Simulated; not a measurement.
# Cu2Ho, a composed functional: a self-consistent calculation at fixed positions

Program: an electronic-structure code (development build), plane waves with its own PAW datasets. The system is an isolated atom, molecule or cluster in a periodic box.

## Input

Lengths are in Å, energies in eV and positions fractional. Keys for the starting density, mixing and convergence are left out.

```yaml
crystal:
  lattice:
    - [12.484643, 0.0, 0.0]
    - [0.0, 12.484643, 0.0]
    - [0.0, 0.0, 12.484643]
  atoms:
    - { symbol: Cu, position: [0.5, 0.5, 0.5] }
    - { symbol: Cu, position: [0.5, 0.362127433, 0.637872567] }
    - { symbol: Ho, position: [0.568936284, 0.431063716, 0.291482031] }
kpoints:
  mp_grid: { grid: [1, 1, 1], shift: [0.0, 0.0, 0.0] }
magnetization:
  spin_polarized: false
scf:
  occupations: { method: fermi_dirac }
  lower_state_search: "off"
hamiltonian:
  pseudopotentials: { kind: paw }
  xc: { exchange: slater, correlation: lda }
basis:
  ecutwfc: 420
```

## Result

- Free energy: -24201.3171 eV per cell, -8067.1057 eV per atom (its zero depends on the PAW datasets)
- Energy extrapolated to zero smearing: -24200.9426 eV per cell
- Valence electrons: 59
- k-points at the start of the run: 1
- Spin: not polarised

Electrons near each atom are the smooth valence density's integral over a sphere (radii in Å: Cu 1.40, Ho 1.40). The spheres may overlap, only waves up to 11 Å⁻¹ are summed, and the values aren't ionic charges.

| Atom | Electrons |
|---|---|
| Cu 1 | 18.14 |
| Cu 2 | 18.09 |
| Ho 3 | 18.86 |

Long-wave Fourier components of the smooth valence density, as its integral over the cell times exp(-iG·r), in electrons:

| h k l | d, Å | Re | Im |
|---|---|---|---|
| 0 0 1 | 12.485 | -36.1 | -5.05 |
| 0 1 0 | 12.485 | -49.2 | -22.7 |
| 1 0 0 | 12.485 | -55.7 | 8.41 |
| 0 1 1 | 8.828 | 33.6 | 19.2 |
| 0 1 -1 | 8.828 | 27.9 | 3.30 |
| 1 0 1 | 8.828 | 42.8 | 0.92 |
| 1 0 -1 | 8.828 | 27.1 | -5.13 |
| 1 1 0 | 8.828 | 49.8 | 14.0 |
| 1 -1 0 | 8.828 | 43.0 | -28.8 |
| 1 1 1 | 7.208 | -41.1 | -18.3 |
| 1 1 -1 | 7.208 | -20.1 | 0.34 |
| 1 -1 1 | 7.208 | -32.3 | 9.80 |
| 1 -1 -1 | 7.208 | -25.6 | 15.6 |
| 0 0 2 | 6.242 | -0.92 | -8.37 |

This state isn't known to be the ground state.
